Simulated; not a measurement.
# I12Cs4Sn2, PBE: a self-consistent calculation at fixed positions

Program: an electronic-structure code (development build), plane waves with its own PAW datasets. The cell is a slab in vacuum. It was generated, and needn't be a real material.

## Input

Lengths are in Å, energies in eV and positions fractional. Keys for the starting density, mixing and convergence are left out.

```yaml
crystal:
  lattice:
    - [8.312793, 0.0, 0.0]
    - [-4.225089, 7.152096, 0.0]
    - [0.0, 0.0, 24.029446]
  atoms:
    - { symbol: I, position: [0.492234, 0.957247, 0.20148] }
    - { symbol: I, position: [0.818044, 0.689879, 0.502565] }
    - { symbol: I, position: [0.332487, 0.162451, 0.077006] }
    - { symbol: I, position: [0.650601, 0.825869, 0.351646] }
    - { symbol: I, position: [0.813017, 0.672126, 0.076914] }
    - { symbol: I, position: [0.191616, 0.350758, 0.351116] }
    - { symbol: I, position: [0.994337, 0.517257, 0.202543] }
    - { symbol: I, position: [0.339882, 0.227182, 0.505233] }
    - { symbol: I, position: [0.034661, 0.011519, 0.198837] }
    - { symbol: I, position: [0.328265, 0.632631, 0.476987] }
    - { symbol: I, position: [0.40596, 0.706155, 0.063437] }
    - { symbol: I, position: [0.632667, 0.301449, 0.353417] }
    - { symbol: Cs, position: [0.463671, 0.505805, 0.203816] }
    - { symbol: Cs, position: [0.881441, 0.177806, 0.499296] }
    - { symbol: Cs, position: [0.785008, 0.15813, 0.081131] }
    - { symbol: Cs, position: [0.175207, 0.848497, 0.349868] }
    - { symbol: Sn, position: [0.183298, 0.838161, 0.127807] }
    - { symbol: Sn, position: [0.507414, 0.512053, 0.419571] }
kpoints:
  mp_grid: { grid: [3, 3, 1], shift: [0.0, 0.5, 0.0] }
magnetization:
  spin_polarized: false
scf:
  occupations: { method: fermi_dirac }
  lower_state_search: "off"
hamiltonian:
  pseudopotentials: { kind: paw }
  xc: pbe
basis:
  ecutwfc: 420
```

## Result

- Free energy: -124900.6081 eV per cell, -6938.9227 eV per atom (its zero depends on the PAW datasets)
- Energy extrapolated to zero smearing: -124900.5790 eV per cell
- Valence electrons: 268
- k-points at the start of the run: 5
- Spin: not polarised

Electrons near each atom are the smooth valence density's integral over a sphere (radii in Å: I 1.40, Cs 1.40, Sn 1.40). The spheres may overlap, only waves up to 11 Å⁻¹ are summed, and the values aren't ionic charges.

| Atom | Electrons |
|---|---|
| I 1 | 15.13 |
| I 2 | 15.08 |
| I 3 | 15.16 |
| I 4 | 15.11 |
| I 5 | 15.08 |
| I 6 | 15.13 |
| I 7 | 15.09 |
| I 8 | 15.11 |
| I 9 | 15.12 |
| I 10 | 15.20 |
| I 11 | 15.09 |
| I 12 | 15.08 |
| Cs 13 | 6.69 |
| Cs 14 | 6.68 |
| Cs 15 | 6.69 |
| Cs 16 | 6.67 |
| Sn 17 | 12.15 |
| Sn 18 | 12.21 |

Long-wave Fourier components of the smooth valence density, as its integral over the cell times exp(-iG·r), in electrons:

| h k l | d, Å | Re | Im |
|---|---|---|---|
| 0 0 1 | 24.029 | -26.2 | -149 |
| 0 0 2 | 12.015 | 34.1 | -22.6 |
| 0 0 3 | 8.010 | -45.3 | -63.9 |
| 1 -1 0 | 7.217 | 24.4 | -7.73 |
| 1 0 0 | 7.157 | -26.6 | -21.3 |
| 0 1 0 | 7.152 | -11.1 | 22.3 |
| 1 -1 1 | 6.912 | -30.7 | -14.8 |
| 1 -1 -1 | 6.912 | -27.3 | -16.5 |
| 1 0 1 | 6.859 | 3.76 | 3.34 |
| 1 0 -1 | 6.859 | 26.7 | -14.1 |
| 0 1 1 | 6.855 | 41.8 | 14.3 |
| 0 1 -1 | 6.855 | 18.8 | 20.3 |
| 1 -1 2 | 6.187 | 3.26 | 11.6 |
| 1 -1 -2 | 6.187 | 58.0 | -20.7 |

This state isn't known to be the ground state.
